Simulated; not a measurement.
# Au3IrI4, a composed functional: a self-consistent calculation at fixed positions

Program: an electronic-structure code (development build), plane waves with its own PAW datasets. The cell is a crystal's, with a point defect. It was generated, and needn't be a real material.

## Input

Lengths are in Å, energies in eV and positions fractional. Keys for the starting density, mixing and convergence are left out.

```yaml
crystal:
  lattice:
    - [4.397074, 0.031636, -0.046189]
    - [0.031636, 4.359868, 0.007385]
    - [-0.145788, 0.023308, 13.777907]
  atoms:
    - { symbol: Au, position: [0.04653, 0.907185, 0.009811] }
    - { symbol: Au, position: [0.541013, 0.925792, 0.496148] }
    - { symbol: Ir, position: [0.496399, 0.496908, 0.001559] }
    - { symbol: Au, position: [0.964889, 0.523551, 0.499988] }
    - { symbol: I, position: [0.232406, 0.220821, 0.163144] }
    - { symbol: I, position: [0.195405, 0.272528, 0.653231] }
    - { symbol: I, position: [0.768493, 0.703039, 0.342527] }
    - { symbol: I, position: [0.79666, 0.662439, 0.860372] }
kpoints:
  mp_grid: { grid: [4, 4, 2], shift: [0.0, 0.0, 0.5] }
magnetization:
  spin_polarized: false
scf:
  occupations: { method: cold, width: 0.0261 }
  lower_state_search: "off"
hamiltonian:
  pseudopotentials: { kind: paw }
  xc: { exchange: { rpw86: 0.16, slater: 0.84 }, correlation: lda }
basis:
  ecutwfc: 420
```

## Result

- Free energy: -80140.0354 eV per cell, -10017.5044 eV per atom (its zero depends on the PAW datasets)
- Energy extrapolated to zero smearing: -80140.0354 eV per cell
- Valence electrons: 142
- k-points at the start of the run: 16
- Spin: not polarised

Electrons near each atom are the smooth valence density's integral over a sphere (radii in Å: Au 1.40, Ir 1.40, I 1.40). The spheres may overlap, only waves up to 11 Å⁻¹ are summed, and the values aren't ionic charges.

| Atom | Electrons |
|---|---|
| Au 1 | 17.83 |
| Au 2 | 17.82 |
| Ir 3 | 15.75 |
| Au 4 | 18.03 |
| I 5 | 15.06 |
| I 6 | 15.07 |
| I 7 | 15.22 |
| I 8 | 15.16 |

Long-wave Fourier components of the smooth valence density, as its integral over the cell times exp(-iG·r), in electrons:

| h k l | d, Å | Re | Im |
|---|---|---|---|
| 0 0 1 | 13.775 | -1.39 | -3.42 |
| 0 0 2 | 6.888 | 45.6 | -0.48 |
| 0 0 3 | 4.592 | -0.99 | 2.33 |
| 1 0 0 | 4.396 | 12.3 | 2.66 |
| 0 1 0 | 4.359 | -12.0 | 14.7 |
| 1 0 -1 | 4.214 | 0.76 | -13.8 |
| 1 0 1 | 4.162 | 0.95 | -6.80 |
| 0 1 1 | 4.161 | 2.99 | -6.38 |
| 0 1 -1 | 4.152 | -1.33 | 6.34 |
| 1 0 -2 | 3.742 | 41.6 | 7.24 |
| 0 1 2 | 3.690 | -40.5 | 8.46 |
| 0 1 -2 | 3.678 | 40.7 | 28.5 |
| 1 0 2 | 3.671 | -44.8 | 2.54 |
| 0 0 4 | 3.444 | 16.4 | 2.06 |

This state isn't known to be the ground state.
